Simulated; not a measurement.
# Sr4O6Br2Mn2, PBE: a self-consistent calculation at fixed positions

Program: an electronic-structure code (development build), plane waves with its own PAW datasets. The cell is a known structure type with other elements put in, then strained and with its atoms displaced. It was generated, and needn't be a real material.

## Input

Lengths are in Å, energies in eV and positions fractional. Keys for the starting density, mixing and convergence are left out.

```yaml
crystal:
  lattice:
    - [3.867152, 0.069648, 0.00632]
    - [0.069648, 3.854826, -0.021226]
    - [0.024245, -0.081426, 14.813581]
  atoms:
    - { symbol: Sr, position: [0.254898, 0.249684, 0.332134] }
    - { symbol: Sr, position: [0.74779, 0.757689, 0.651134] }
    - { symbol: O, position: [0.726139, 0.256931, 0.24022] }
    - { symbol: O, position: [0.271079, 0.714723, 0.235973] }
    - { symbol: O, position: [0.262007, 0.756632, 0.768008] }
    - { symbol: O, position: [0.723054, 0.22256, 0.778696] }
    - { symbol: Br, position: [0.756735, 0.702998, 0.419766] }
    - { symbol: Br, position: [0.239256, 0.266488, 0.578021] }
    - { symbol: O, position: [0.73101, 0.793827, 0.083891] }
    - { symbol: O, position: [0.278732, 0.254547, 0.917181] }
    - { symbol: Sr, position: [0.251592, 0.262523, 0.091918] }
    - { symbol: Sr, position: [0.812291, 0.775511, 0.919159] }
    - { symbol: Mn, position: [0.735374, 0.73514, 0.208174] }
    - { symbol: Mn, position: [0.238897, 0.256229, 0.794865] }
kpoints:
  mp_grid: { grid: [5, 5, 2], shift: [0.0, 0.5, 0.0] }
magnetization:
  spin_polarized: false
scf:
  occupations: { method: fermi_dirac }
  lower_state_search: "off"
hamiltonian:
  pseudopotentials: { kind: paw }
  xc: pbe
basis:
  ecutwfc: 420
```

## Result

- Free energy: -30958.5930 eV per cell, -2211.3281 eV per atom (its zero depends on the PAW datasets)
- Energy extrapolated to zero smearing: -30958.3636 eV per cell
- Valence electrons: 120
- k-points at the start of the run: 26
- Spin: not polarised

Electrons near each atom are the smooth valence density's integral over a sphere (radii in Å: Sr 1.40, O 0.95, Br 1.40, Mn 1.40). The spheres may overlap, only waves up to 11 Å⁻¹ are summed, and the values aren't ionic charges.

| Atom | Electrons |
|---|---|
| Sr 1 | 8.31 |
| Sr 2 | 8.13 |
| O 3 | 5.71 |
| O 4 | 5.72 |
| O 5 | 5.66 |
| O 6 | 5.66 |
| Br 7 | 6.22 |
| Br 8 | 6.23 |
| O 9 | 5.67 |
| O 10 | 5.67 |
| Sr 11 | 8.08 |
| Sr 12 | 8.09 |
| Mn 13 | 15.46 |
| Mn 14 | 15.47 |

Long-wave Fourier components of the smooth valence density, as its integral over the cell times exp(-iG·r), in electrons:

| h k l | d, Å | Re | Im |
|---|---|---|---|
| 0 0 1 | 14.813 | 15.0 | -1.42 |
| 0 0 2 | 7.406 | -33.2 | 0.92 |
| 0 0 3 | 4.938 | -13.4 | 3.62 |
| 1 0 0 | 3.865 | -2.06 | -0.47 |
| 0 1 0 | 3.853 | -1.40 | -0.48 |
| 1 0 1 | 3.743 | 15.4 | 2.47 |
| 0 1 -1 | 3.739 | -12.4 | -4.30 |
| 1 0 -1 | 3.737 | -15.5 | -3.75 |
| 0 1 1 | 3.719 | 17.1 | 2.73 |
| 0 0 4 | 3.703 | 6.43 | -3.61 |
| 0 1 -2 | 3.434 | -13.5 | 1.20 |
| 1 0 2 | 3.432 | 16.9 | 3.58 |
| 1 0 -2 | 3.422 | -10.2 | -0.80 |
| 0 1 2 | 3.403 | 16.6 | 0.94 |

This state isn't known to be the ground state.
